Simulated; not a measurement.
# BaTiO3, HSE06: a self-consistent calculation at fixed positions

Program: an electronic-structure code (development build), plane waves with its own PAW datasets. The cell matches entry 1507757 of the Crystallography Open Database, at 1.046 times its volume per atom.

## Input

Lengths are in Å, energies in eV and positions fractional. Keys for the starting density, mixing and convergence are left out.

```yaml
crystal:
  lattice:
    - [4.068351, 0.0, 0.0]
    - [0.0, 4.068351, 0.0]
    - [0.0, 0.0, 4.068351]
  atoms:
    - { symbol: Ba, position: [0.0, 0.0, 0.0], spin: 0.0 }
    - { symbol: Ti, position: [0.5, 0.5, 0.5], spin: 1.0 }
    - { symbol: O, position: [0.5, 0.5, 0.0], spin: 0.0 }
    - { symbol: O, position: [0.0, 0.5, 0.5], spin: 0.0 }
    - { symbol: O, position: [0.5, 0.0, 0.5], spin: 0.0 }
kpoints:
  mp_grid: { grid: [3, 3, 3], shift: [0, 0, 0] }
magnetization:
  spin_polarized: true
scf:
  occupations: { method: fermi_dirac }
hamiltonian:
  pseudopotentials: { kind: paw }
  xc: hse06
basis:
  ecutwfc: 420
```

## Result

The hybrid ran on the mesh above. Its free energy and density were then corrected to a 5×5×5 mesh, by adding the change that a PBE run showed between the two meshes.

- Free energy: -10163.3050 eV per cell, -2032.6610 eV per atom (its zero depends on the PAW datasets)
- Valence electrons: 40
- k-points at the start of the run: 4
- Spin: collinear, with every site's spin moment under 0.01 μB

Electrons near each atom are the smooth valence density's integral over a sphere (radii in Å: Ba 1.40, Ti 1.40, O 0.95). The spheres may overlap, only waves up to 11 Å⁻¹ are summed, and the values aren't ionic charges.

| Atom | Electrons |
|---|---|
| Ba 1 | 7.40 |
| Ti 2 | 11.33 |
| O 3 | 5.71 |
| O 4 | 5.71 |
| O 5 | 5.71 |

Long-wave Fourier components of the smooth valence density, as its integral over the cell times exp(-iG·r), in electrons:

| h k l | d, Å | Re | Im |
|---|---|---|---|
| 0 0 1 | 4.068 | -8.48 | 0.00 |
| 0 1 0 | 4.068 | -8.48 | 0.00 |
| 1 0 0 | 4.068 | -8.48 | 0.00 |
| 0 1 1 | 2.877 | 5.55 | 0.00 |
| 0 1 -1 | 2.877 | 5.55 | 0.00 |
| 1 0 1 | 2.877 | 5.55 | 0.00 |
| 1 0 -1 | 2.877 | 5.55 | 0.00 |
| 1 1 0 | 2.877 | 5.55 | 0.00 |
| 1 -1 0 | 2.877 | 5.55 | 0.00 |
| 1 1 1 | 2.349 | 7.34 | 0.00 |
| 1 1 -1 | 2.349 | 7.34 | 0.00 |
| 1 -1 1 | 2.349 | 7.34 | 0.00 |
| 1 -1 -1 | 2.349 | 7.34 | 0.00 |
| 0 0 2 | 2.034 | 15.2 | 0.00 |

This state isn't known to be the ground state. A hybrid can settle in a wrong state on a partly filled d or f shell, so these values are doubtful.
